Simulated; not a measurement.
# YBa2Cu4O8, PBE +U: a self-consistent calculation at fixed positions

Program: an electronic-structure code (development build), plane waves with its own PAW datasets. The cell matches entry 1000031 of the Crystallography Open Database, at 1.045 times its volume per atom.

## Input

Lengths are in Å, energies in eV and positions fractional. Keys for the starting density, mixing and convergence are left out.

```yaml
crystal:
  lattice:
    - [-3.89749772, 0.0, 0.0]
    - [0.0, -1.96427714, 13.81859937]
    - [0.0, 1.96427714, 13.81859937]
  atoms:
    - { symbol: "Y", position: [0.5, 0.5, 0.5] }
    - { symbol: Ba, position: [0.5, 0.63502, 0.63502] }
    - { symbol: Ba, position: [0.5, 0.36498, 0.36498] }
    - { symbol: Cu, position: [0.0, 0.21296, 0.21296] }
    - { symbol: Cu, position: [0.0, 0.78704, 0.78704] }
    - { symbol: Cu, position: [0.0, 0.06138, 0.06138] }
    - { symbol: Cu, position: [0.0, 0.93862, 0.93862] }
    - { symbol: O, position: [0.0, 0.14562, 0.14562] }
    - { symbol: O, position: [0.0, 0.85438, 0.85438] }
    - { symbol: O, position: [0.5, 0.05253, 0.05253] }
    - { symbol: O, position: [0.5, 0.94747, 0.94747] }
    - { symbol: O, position: [0.0, 0.55214, 0.55214] }
    - { symbol: O, position: [0.0, 0.44786, 0.44786] }
    - { symbol: O, position: [0.0, 0.71822, 0.71822] }
    - { symbol: O, position: [0.0, 0.28178, 0.28178] }
kpoints:
  mp_grid: { grid: [5, 5, 5], shift: [0.5, 0.5, 0.5] }
magnetization:
  spin_polarized: true
scf:
  occupations: { method: gaussian, width: 0.0277 }
hamiltonian:
  pseudopotentials: { kind: paw }
  xc: pbe
  hubbard: { projectors: atomic, sites: [{ species: Cu, l: d, u_eff: 6.04 }] }
basis:
  ecutwfc: 420
```

## Result

- Free energy: -46788.8005 eV per cell, -3119.2534 eV per atom (its zero depends on the PAW datasets)
- Energy extrapolated to zero smearing: -46788.7996 eV per cell
- Valence electrons: 155
- k-points at the start of the run: 63 (the crystal's symmetry wasn't imposed)
- Spin: collinear
- Total spin moment of the cell: about 0.5 μB

Electrons near each atom are the smooth valence density's integral over a sphere (radii in Å: Y 1.40, Ba 1.40, Cu 1.40, O 0.95). The spheres may overlap, only waves up to 11 Å⁻¹ are summed, and the values aren't ionic charges. The spin moments are the program's own, from other spheres that don't overlap.

| Atom | Electrons | Spin moment, μB |
|---|---|---|
| Y 1 | 8.86 | 0.00 |
| Ba 2 | 7.37 | 0.00 |
| Ba 3 | 7.37 | 0.00 |
| Cu 4 | 19.24 | 0.10 |
| Cu 5 | 19.24 | 0.10 |
| Cu 6 | 19.06 | 0.06 |
| Cu 7 | 19.06 | 0.06 |
| O 8 | 5.60 | 0.03 |
| O 9 | 5.60 | 0.03 |
| O 10 | 5.65 | 0.01 |
| O 11 | 5.65 | 0.01 |
| O 12 | 5.65 | 0.02 |
| O 13 | 5.65 | 0.02 |
| O 14 | 5.59 | 0.02 |
| O 15 | 5.59 | 0.02 |

Long-wave Fourier components of the smooth valence density, as its integral over the cell times exp(-iG·r), in electrons:

| h k l | d, Å | Re | Im |
|---|---|---|---|
| 0 1 1 | 13.819 | 6.35 | 0.00 |
| 0 2 2 | 6.909 | 20.0 | 0.00 |
| 0 3 3 | 4.606 | -21.1 | 0.00 |
| 1 0 0 | 3.897 | 67.3 | 0.00 |
| 0 0 1 | 3.889 | 27.7 | 0.00 |
| 0 1 0 | 3.889 | 27.7 | 0.00 |
| 1 1 1 | 3.751 | -22.6 | 0.00 |
| 1 -1 -1 | 3.751 | -22.6 | 0.00 |
| 0 1 2 | 3.614 | -9.84 | 0.00 |
| 0 2 1 | 3.614 | -9.84 | 0.00 |
| 0 4 4 | 3.455 | -37.9 | 0.00 |
| 1 2 2 | 3.395 | 19.5 | 0.00 |
| 1 -2 -2 | 3.395 | 19.5 | 0.00 |
| 0 2 3 | 3.202 | 5.47 | 0.00 |

This state isn't known to be the ground state.
